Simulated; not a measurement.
# Cd6Li2, PBEsol: a self-consistent calculation at fixed positions

Program: an electronic-structure code (development build), plane waves with its own PAW datasets. The cell is a known structure type with other elements put in, then strained and with its atoms displaced. It was generated, and needn't be a real material.

## Input

Lengths are in Å, energies in eV and positions fractional. Keys for the starting density, mixing and convergence are left out.

```yaml
crystal:
  lattice:
    - [3.386172, 4.964935, 0.012336]
    - [3.334163, -4.929626, -0.000426]
    - [-0.007958, -0.00579, -4.405258]
  atoms:
    - { symbol: Cd, position: [0.337903, 0.137475, 0.728191] }
    - { symbol: Cd, position: [0.719968, 0.917313, 0.270629] }
    - { symbol: Cd, position: [0.141989, 0.342892, 0.25562] }
    - { symbol: Cd, position: [0.877562, 0.75264, 0.76873] }
    - { symbol: Li, position: [0.339426, 0.592793, 0.794517] }
    - { symbol: Li, position: [0.692055, 0.394921, 0.237179] }
    - { symbol: Cd, position: [0.83852, 0.216673, 0.737424] }
    - { symbol: Cd, position: [0.171915, 0.830979, 0.212768] }
kpoints:
  mp_grid: { grid: [3, 3, 4], shift: [0.5, 0.0, 0.0] }
magnetization:
  spin_polarized: false
scf:
  occupations: { method: fermi_dirac }
  lower_state_search: "off"
hamiltonian:
  pseudopotentials: { kind: paw }
  xc: pbesol
basis:
  ecutwfc: 420
```

## Result

- Free energy: -49510.5595 eV per cell, -6188.8199 eV per atom (its zero depends on the PAW datasets)
- Energy extrapolated to zero smearing: -49510.5214 eV per cell
- Valence electrons: 126
- k-points at the start of the run: 19
- Spin: not polarised

Electrons near each atom are the smooth valence density's integral over a sphere (radii in Å: Cd 1.40, Li 1.40). The spheres may overlap, only waves up to 11 Å⁻¹ are summed, and the values aren't ionic charges.

| Atom | Electrons |
|---|---|
| Cd 1 | 18.85 |
| Cd 2 | 18.92 |
| Cd 3 | 18.91 |
| Cd 4 | 18.96 |
| Li 5 | 2.77 |
| Li 6 | 2.75 |
| Cd 7 | 18.96 |
| Cd 8 | 18.94 |

Long-wave Fourier components of the smooth valence density, as its integral over the cell times exp(-iG·r), in electrons:

| h k l | d, Å | Re | Im |
|---|---|---|---|
| 1 0 0 | 5.586 | 26.5 | 0.49 |
| 0 1 0 | 5.532 | 25.4 | -3.73 |
| 1 -1 0 | 4.947 | 5.70 | 1.66 |
| 0 0 1 | 4.405 | 0.32 | 0.19 |
| 1 0 -1 | 3.467 | 19.4 | 0.08 |
| 1 0 1 | 3.452 | -13.4 | -5.82 |
| 0 1 -1 | 3.449 | -17.8 | 5.86 |
| 0 1 1 | 3.444 | 14.1 | 8.26 |
| 1 1 0 | 3.360 | -16.4 | 12.6 |
| 1 -1 -1 | 3.294 | -26.4 | -7.96 |
| 1 -1 1 | 3.286 | 23.9 | -1.52 |
| 2 -1 0 | 2.973 | -23.2 | 6.67 |
| 1 -2 0 | 2.949 | -21.5 | -16.6 |
| 2 0 0 | 2.793 | -34.7 | 8.24 |

This state isn't known to be the ground state.
